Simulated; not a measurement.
# Li2K2O2, PBE: a self-consistent calculation at fixed positions

Program: an electronic-structure code (development build), plane waves with its own PAW datasets. The cell is a known structure type with other elements put in, then strained and with its atoms displaced. It was generated, and needn't be a real material.

## Input

Lengths are in Å, energies in eV and positions fractional. Keys for the starting density, mixing and convergence are left out.

```yaml
crystal:
  lattice:
    - [3.99735, 0.03994, -0.059839]
    - [0.03994, 4.180768, -0.017147]
    - [-0.095925, -0.027488, 6.841902]
  atoms:
    - { symbol: Li, position: [0.772942, 0.237335, 0.005259] }
    - { symbol: Li, position: [0.241086, 0.754835, 0.001463] }
    - { symbol: K, position: [0.225631, 0.258409, 0.642404] }
    - { symbol: K, position: [0.732612, 0.735326, 0.348538] }
    - { symbol: O, position: [0.253611, 0.246975, 0.196937] }
    - { symbol: O, position: [0.758109, 0.749098, 0.795801] }
kpoints:
  mp_grid: { grid: [5, 4, 3], shift: [0.0, 0.5, 0.5] }
magnetization:
  spin_polarized: false
scf:
  occupations: { method: fermi_dirac }
  lower_state_search: "off"
hamiltonian:
  pseudopotentials: { kind: paw }
  xc: pbe
basis:
  ecutwfc: 420
```

## Result

- Free energy: -4621.7522 eV per cell, -770.2920 eV per atom (its zero depends on the PAW datasets)
- Energy extrapolated to zero smearing: -4621.7522 eV per cell
- Valence electrons: 36
- k-points at the start of the run: 30
- Spin: not polarised

Electrons near each atom are the smooth valence density's integral over a sphere (radii in Å: Li 1.40, K 1.40, O 0.95). The spheres may overlap, only waves up to 11 Å⁻¹ are summed, and the values aren't ionic charges.

| Atom | Electrons |
|---|---|
| Li 1 | 2.52 |
| Li 2 | 2.51 |
| K 3 | 7.84 |
| K 4 | 7.85 |
| O 5 | 5.46 |
| O 6 | 5.45 |

Long-wave Fourier components of the smooth valence density, as the integral over the cell of the density times exp(-iG·r), in electrons:

| h k l | d, Å | Re | Im |
|---|---|---|---|
| 0 0 1 | 6.840 | -0.51 | -0.27 |
| 0 1 0 | 4.180 | -0.61 | -0.02 |
| 1 0 0 | 3.996 | 0.85 | 0.01 |
| 0 1 -1 | 3.579 | 1.37 | -0.01 |
| 0 1 1 | 3.555 | 0.11 | 0.13 |
| 1 0 -1 | 3.494 | 0.83 | -1.53 |
| 0 0 2 | 3.420 | -7.36 | -0.71 |
| 1 0 1 | 3.407 | -0.35 | 1.50 |
| 1 1 0 | 2.917 | -15.1 | -1.33 |
| 1 -1 0 | 2.861 | 14.9 | 0.88 |
| 1 1 -1 | 2.709 | 6.99 | 0.83 |
| 1 1 1 | 2.658 | 5.79 | 0.78 |
| 0 1 -2 | 2.657 | 13.8 | -0.46 |
| 1 -1 -1 | 2.654 | -5.72 | -0.39 |

This state isn't known to be the ground state.
